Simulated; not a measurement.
# Eu2F4V, r2SCAN +U: a self-consistent calculation at fixed positions

Program: an electronic-structure code (development build), plane waves with its own PAW datasets. The cell is a known structure type with other elements put in, at an estimated volume. It was generated, and needn't be a real material.

## Input

Lengths are in Å, energies in eV and positions fractional. Keys for the starting density, mixing and convergence are left out.

```yaml
crystal:
  lattice:
    - [0.0, 4.053168, 0.0]
    - [4.053168, 0.0, 0.0]
    - [2.026584, 2.026584, -6.46892]
  atoms:
    - { symbol: Eu, position: [0.356, 0.356, 0.288], spin: 7.0 }
    - { symbol: Eu, position: [0.644, 0.644, 0.712], spin: 7.0 }
    - { symbol: F, position: [0.5, 0.0, 0.0] }
    - { symbol: F, position: [0.0, 0.5, 0.0] }
    - { symbol: V, position: [0.0, 0.0, 0.0], spin: 2.0 }
    - { symbol: F, position: [0.166, 0.166, 0.668] }
    - { symbol: F, position: [0.834, 0.834, 0.332] }
kpoints:
  mp_grid: { grid: [5, 5, 3], shift: [0.5, 0.5, 0.0] }
magnetization:
  spin_polarized: true
scf:
  occupations: { method: fermi_dirac }
hamiltonian:
  pseudopotentials: { kind: paw }
  xc: r2scan
  hubbard:
    projectors: all-electron-ortho-atomic
    sites:
      - { species: Eu, l: f, u_eff: 5.68 }
      - { species: V, l: d, u_eff: 3.16 }
    double_counting: amf
basis:
  ecutwfc: 500
```

## Result

- Free energy: -23736.1352 eV per cell, -3390.8765 eV per atom (its zero depends on the PAW datasets)
- Energy extrapolated to zero smearing: -23736.0782 eV per cell
- Valence electrons: 75
- k-points at the start of the run: 24
- Spin: collinear
- Total spin moment of the cell: about 3.5 μB

Electrons near each atom are the smooth valence density's integral over a sphere (radii in Å: Eu 1.40, F 0.96, V 1.40). The spheres may overlap, only waves up to 11 Å⁻¹ are summed, and the values aren't ionic charges. The spin moments are the program's own, from other spheres that don't overlap.

| Atom | Electrons | Spin moment, μB |
|---|---|---|
| Eu 1 | 14.85 | 1.05 |
| Eu 2 | 14.85 | 1.05 |
| F 3 | 6.80 | 0.03 |
| F 4 | 6.80 | 0.03 |
| V 5 | 12.63 | 0.34 |
| F 6 | 6.73 | 0.04 |
| F 7 | 6.73 | 0.04 |

Long-wave Fourier components of the smooth valence density, as its integral over the cell times exp(-iG·r), in electrons:

| h k l | d, Å | Re | Im |
|---|---|---|---|
| 0 0 1 | 6.469 | 11.3 | 0.00 |
| 0 1 0 | 3.868 | 1.39 | 0.00 |
| 0 1 1 | 3.868 | 1.39 | 0.00 |
| 1 0 0 | 3.868 | 1.39 | 0.00 |
| 1 0 1 | 3.868 | 1.39 | 0.00 |
| 0 0 2 | 3.235 | -4.09 | 0.00 |
| 0 1 2 | 2.954 | 15.1 | 0.00 |
| 0 1 -1 | 2.954 | 15.1 | 0.00 |
| 1 0 2 | 2.954 | 15.1 | 0.00 |
| 1 0 -1 | 2.954 | 15.1 | 0.00 |
| 1 1 1 | 2.866 | 27.0 | 0.00 |
| 1 -1 0 | 2.866 | 27.0 | 0.00 |
| 1 1 0 | 2.620 | -11.4 | 0.00 |
| 1 1 2 | 2.620 | -11.4 | 0.00 |

This state isn't known to be the ground state.
